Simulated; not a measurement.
# Sr2N3Ir, PBE: a self-consistent calculation at fixed positions

Program: an electronic-structure code (development build), plane waves with its own PAW datasets. The cell is a known structure type with other elements put in, at an estimated volume. It was generated, and needn't be a real material.

## Input

Lengths are in Å, energies in eV and positions fractional. Keys for the starting density, mixing and convergence are left out.

```yaml
crystal:
  lattice:
    - [2.495745, 2.556999, 0.0]
    - [2.495745, -2.556999, 0.0]
    - [1.579467, 0.0, -11.167805]
  atoms:
    - { symbol: Sr, position: [0.433, 0.433, 0.728] }
    - { symbol: Sr, position: [0.567, 0.567, 0.272] }
    - { symbol: "N", position: [0.0, 0.0, 0.657] }
    - { symbol: "N", position: [0.0, 0.0, 0.343] }
    - { symbol: Ir, position: [0.0, 0.0, 0.5] }
    - { symbol: "N", position: [0.5, 0.5, 0.5] }
kpoints:
  mp_grid: { grid: [5, 5, 2], shift: [0.5, 0.5, 0.0] }
magnetization:
  spin_polarized: false
scf:
  occupations: { method: gaussian, width: 0.2389 }
  lower_state_search: "off"
hamiltonian:
  pseudopotentials: { kind: paw }
  xc: pbe
basis:
  ecutwfc: 420
```

## Result

- Free energy: -20173.8503 eV per cell, -3362.3084 eV per atom (its zero depends on the PAW datasets)
- Energy extrapolated to zero smearing: -20173.7922 eV per cell
- Valence electrons: 52
- k-points at the start of the run: 18
- Spin: not polarised

Electrons near each atom are the smooth valence density's integral over a sphere (radii in Å: Sr 1.40, N 1.02, Ir 1.40). The spheres may overlap, only waves up to 11 Å⁻¹ are summed, and the values aren't ionic charges.

| Atom | Electrons |
|---|---|
| Sr 1 | 8.13 |
| Sr 2 | 8.13 |
| N 3 | 5.01 |
| N 4 | 5.01 |
| Ir 5 | 16.55 |
| N 6 | 4.50 |

Long-wave Fourier components of the smooth valence density, as its integral over the cell times exp(-iG·r), in electrons:

| h k l | d, Å | Re | Im |
|---|---|---|---|
| 0 0 1 | 11.168 | -29.2 | 0.00 |
| 0 0 2 | 5.584 | 0.72 | 0.00 |
| 0 0 3 | 3.723 | -2.81 | 0.00 |
| 0 1 0 | 3.554 | 5.09 | 0.00 |
| 1 0 0 | 3.554 | 5.09 | 0.00 |
| 0 1 1 | 3.490 | -5.71 | 0.00 |
| 1 0 1 | 3.490 | -5.71 | 0.00 |
| 0 1 -1 | 3.292 | -13.8 | 0.00 |
| 1 0 -1 | 3.292 | -13.8 | 0.00 |
| 0 1 2 | 3.145 | 11.3 | 0.00 |
| 1 0 2 | 3.145 | 11.3 | 0.00 |
| 0 1 -2 | 2.870 | 12.2 | 0.00 |
| 1 0 -2 | 2.870 | 12.2 | 0.00 |
| 0 0 4 | 2.792 | 15.3 | 0.00 |

This state isn't known to be the ground state.
